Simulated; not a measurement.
# Bi4Pb2CdLi9, a composed functional: a self-consistent calculation at fixed positions

Program: an electronic-structure code (development build), plane waves with its own PAW datasets. The cell is a known structure type with other elements put in, at an estimated volume. It was generated, and needn't be a real material.

## Input

Lengths are in Å, energies in eV and positions fractional. Keys for the starting density, mixing and convergence are left out.

```yaml
crystal:
  lattice:
    - [0.0, 3.712611, 0.0]
    - [6.088646, -1.856306, 0.0]
    - [2.403877, 0.0, -13.816311]
  atoms:
    - { symbol: Bi, position: [0.74841, 0.49682, 0.87418] }
    - { symbol: Bi, position: [0.25159, 0.50318, 0.12582] }
    - { symbol: Bi, position: [0.34673, 0.69346, 0.56472] }
    - { symbol: Bi, position: [0.65327, 0.30654, 0.43528] }
    - { symbol: Pb, position: [0.04613, 0.09226, 0.68288] }
    - { symbol: Pb, position: [0.95387, 0.90774, 0.31712] }
    - { symbol: Cd, position: [0.0, 0.0, 0.0] }
    - { symbol: Li, position: [0.6358, 0.2716, 0.0361] }
    - { symbol: Li, position: [0.3642, 0.7284, 0.9639] }
    - { symbol: Li, position: [0.1138, 0.2276, 0.844] }
    - { symbol: Li, position: [0.8862, 0.7724, 0.156] }
    - { symbol: Li, position: [0.0, 0.0, 0.5] }
    - { symbol: Li, position: [0.7064, 0.4128, 0.6146] }
    - { symbol: Li, position: [0.2936, 0.5872, 0.3854] }
    - { symbol: Li, position: [0.4085, 0.817, 0.7266] }
    - { symbol: Li, position: [0.5915, 0.183, 0.2734] }
kpoints:
  mp_grid: { grid: [5, 3, 2], shift: [0.5, 0.5, 0.0] }
magnetization:
  spin_polarized: false
scf:
  occupations: { method: cold, width: 0.0151 }
  lower_state_search: "off"
hamiltonian:
  pseudopotentials: { kind: paw }
  xc: { exchange: r2scan, correlation: pbesol }
basis:
  ecutwfc: 500
```

## Result

- Free energy: -83698.9723 eV per cell, -5231.1858 eV per atom (its zero depends on the PAW datasets)
- Energy extrapolated to zero smearing: -83698.9721 eV per cell
- Valence electrons: 135
- k-points at the start of the run: 16
- Spin: not polarised

Electrons near each atom are the smooth valence density's integral over a sphere (radii in Å: Bi 1.40, Pb 1.40, Cd 1.40, Li 1.40). The spheres may overlap, only waves up to 11 Å⁻¹ are summed, and the values aren't ionic charges.

| Atom | Electrons |
|---|---|
| Bi 1 | 13.01 |
| Bi 2 | 13.01 |
| Bi 3 | 13.02 |
| Bi 4 | 13.02 |
| Pb 5 | 12.14 |
| Pb 6 | 12.14 |
| Cd 7 | 18.84 |
| Li 8 | 3.03 |
| Li 9 | 3.03 |
| Li 10 | 3.08 |
| Li 11 | 3.08 |
| Li 12 | 3.07 |
| Li 13 | 3.04 |
| Li 14 | 3.04 |
| Li 15 | 2.98 |
| Li 16 | 2.98 |

Long-wave Fourier components of the smooth valence density, as its integral over the cell times exp(-iG·r), in electrons:

| h k l | d, Å | Re | Im |
|---|---|---|---|
| 0 0 1 | 13.816 | 3.01 | 0.00 |
| 0 0 2 | 6.908 | 20.8 | 0.00 |
| 0 1 0 | 5.998 | 3.82 | 0.00 |
| 0 1 1 | 5.883 | 3.25 | 0.00 |
| 0 1 -1 | 5.187 | -2.30 | 0.00 |
| 0 1 2 | 4.971 | 7.26 | 0.00 |
| 0 0 3 | 4.605 | 14.1 | 0.00 |
| 0 1 -2 | 4.188 | -8.35 | 0.00 |
| 0 1 3 | 3.999 | 26.4 | 0.00 |
| 1 0 0 | 3.547 | 18.7 | 0.00 |
| 1 -1 0 | 3.547 | 18.7 | 0.00 |
| 1 -1 -1 | 3.478 | 15.6 | 0.00 |
| 1 0 1 | 3.478 | 15.7 | 0.00 |
| 0 0 4 | 3.454 | -5.34 | 0.00 |

This state isn't known to be the ground state.
